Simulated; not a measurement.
# F6EuCs2Li, r2SCAN: a self-consistent calculation at fixed positions

Program: an electronic-structure code (development build), plane waves with its own PAW datasets. The cell is a known structure type with other elements put in, at an estimated volume. It was generated, and needn't be a real material.

## Input

Lengths are in Å, energies in eV and positions fractional. Keys for the starting density, mixing and convergence are left out.

```yaml
crystal:
  lattice:
    - [0.0, 4.45139847, 4.45139847]
    - [4.45139847, 0.0, 4.45139847]
    - [4.45139847, 4.45139847, 0.0]
  atoms:
    - { symbol: F, position: [0.75, 0.25, 0.25] }
    - { symbol: F, position: [0.25, 0.75, 0.25] }
    - { symbol: F, position: [0.25, 0.75, 0.75] }
    - { symbol: F, position: [0.75, 0.25, 0.75] }
    - { symbol: F, position: [0.25, 0.25, 0.75] }
    - { symbol: F, position: [0.75, 0.75, 0.25] }
    - { symbol: Eu, position: [0.0, 0.0, 0.0] }
    - { symbol: Cs, position: [0.25, 0.25, 0.25] }
    - { symbol: Cs, position: [0.75, 0.75, 0.75] }
    - { symbol: Li, position: [0.5, 0.5, 0.5] }
kpoints:
  mp_grid: { grid: [4, 4, 4], shift: [0.0, 0.0, 0.0] }
magnetization:
  spin_polarized: true
scf:
  occupations: { method: fermi_dirac }
hamiltonian:
  pseudopotentials: { kind: paw }
  xc: r2scan
basis:
  ecutwfc: 500
```

## Result

- Free energy: -25232.1167 eV per cell, -2523.2117 eV per atom (its zero depends on the PAW datasets)
- Energy extrapolated to zero smearing: -25232.1104 eV per cell
- Valence electrons: 80
- k-points at the start of the run: 36 (the crystal's symmetry wasn't imposed)
- Spin: collinear
- Total spin moment of the cell: about 6.0 μB

Electrons near each atom are the smooth valence density's integral over a sphere (radii in Å: F 0.96, Eu 1.40, Cs 1.40, Li 1.40). The spheres may overlap, only waves up to 11 Å⁻¹ are summed, and the values aren't ionic charges. The spin moments are the program's own, from other spheres that don't overlap.

| Atom | Electrons | Spin moment, μB |
|---|---|---|
| F 1 | 6.73 | -0.01 |
| F 2 | 6.73 | -0.01 |
| F 3 | 6.73 | -0.01 |
| F 4 | 6.73 | -0.01 |
| F 5 | 6.73 | -0.01 |
| F 6 | 6.73 | -0.01 |
| Eu 7 | 14.78 | 5.87 |
| Cs 8 | 6.71 | 0.00 |
| Cs 9 | 6.71 | 0.00 |
| Li 10 | 2.61 | 0.00 |

Long-wave Fourier components of the smooth valence density, as its integral over the cell times exp(-iG·r), in electrons:

| h k l | d, Å | Re | Im |
|---|---|---|---|
| 0 0 1 | 5.140 | 10.9 | 0.00 |
| 0 1 0 | 5.140 | 10.9 | 0.00 |
| 1 0 0 | 5.140 | 10.9 | 0.00 |
| 1 1 1 | 5.140 | 10.9 | 0.00 |
| 0 1 1 | 4.451 | 16.9 | 0.00 |
| 1 0 1 | 4.451 | 16.9 | 0.00 |
| 1 1 0 | 4.451 | 16.9 | 0.00 |
| 0 1 -1 | 3.148 | 6.97 | 0.00 |
| 1 0 -1 | 3.148 | 6.98 | 0.00 |
| 1 1 2 | 3.148 | 6.98 | 0.00 |
| 1 2 1 | 3.148 | 6.97 | 0.00 |
| 1 -1 0 | 3.148 | 6.97 | 0.00 |
| 2 1 1 | 3.148 | 6.98 | 0.00 |
| 0 1 2 | 2.684 | 6.91 | 0.00 |

This state isn't known to be the ground state.
